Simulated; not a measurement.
# O2NaFe, r2SCAN: a self-consistent calculation at fixed positions

Program: an electronic-structure code (development build), plane waves with its own PAW datasets. The cell is a known structure type with other elements put in, at an estimated volume. It was generated, and needn't be a real material.

## Input

Lengths are in Å, energies in eV and positions fractional. Keys for the starting density, mixing and convergence are left out.

```yaml
crystal:
  lattice:
    - [0.0, 2.79150312, 0.0]
    - [2.74758091, -1.39575156, 0.0]
    - [-0.55610496, 1.39575156, -5.18794049]
  atoms:
    - { symbol: O, position: [0.278, 0.761, 0.205] }
    - { symbol: O, position: [0.722, 0.239, 0.795] }
    - { symbol: Na, position: [0.5, 0.5, 0.5] }
    - { symbol: Fe, position: [0.0, 0.0, 0.0] }
kpoints:
  mp_grid: { grid: [7, 7, 4], shift: [0.0, 0.0, 0.5] }
magnetization:
  spin_polarized: false
scf:
  occupations: { method: cold, width: 0.0315 }
  lower_state_search: "off"
hamiltonian:
  pseudopotentials: { kind: paw }
  xc: r2scan
basis:
  ecutwfc: 500
```

## Result

- Free energy: -7111.8097 eV per cell, -1777.9524 eV per atom (its zero depends on the PAW datasets)
- Energy extrapolated to zero smearing: -7111.8091 eV per cell
- Valence electrons: 37
- k-points at the start of the run: 98
- Spin: not polarised

Electrons near each atom are the smooth valence density's integral over a sphere (radii in Å: O 0.95, Na 1.40, Fe 1.40). The spheres may overlap, only waves up to 11 Å⁻¹ are summed, and the values aren't ionic charges.

| Atom | Electrons |
|---|---|
| O 1 | 5.72 |
| O 2 | 5.72 |
| Na 3 | 8.66 |
| Fe 4 | 16.41 |

Long-wave Fourier components of the smooth valence density, as the integral over the cell of the density times exp(-iG·r), in electrons:

| h k l | d, Å | Re | Im |
|---|---|---|---|
| 0 0 1 | 5.188 | 9.13 | 0.00 |
| 0 1 0 | 2.732 | 4.88 | 0.00 |
| 0 0 2 | 2.594 | 9.74 | 0.00 |
| 0 1 -1 | 2.531 | 8.93 | 0.00 |
| 1 0 0 | 2.445 | 2.55 | 0.00 |
| 1 -1 1 | 2.445 | 2.55 | 0.00 |
| 1 0 1 | 2.391 | 8.34 | 0.00 |
| 1 -1 0 | 2.391 | 8.34 | 0.00 |
| 0 1 1 | 2.318 | 22.5 | 0.00 |
| 1 0 -1 | 2.067 | 19.8 | 0.00 |
| 1 -1 2 | 2.067 | 19.8 | 0.00 |
| 0 1 -2 | 1.990 | -0.44 | 0.00 |
| 1 0 2 | 1.974 | 0.83 | 0.00 |
| 1 -1 -1 | 1.974 | 0.83 | 0.00 |

This state isn't known to be the ground state. Spin polarisation was switched off, and a magnetic state may lie much lower.
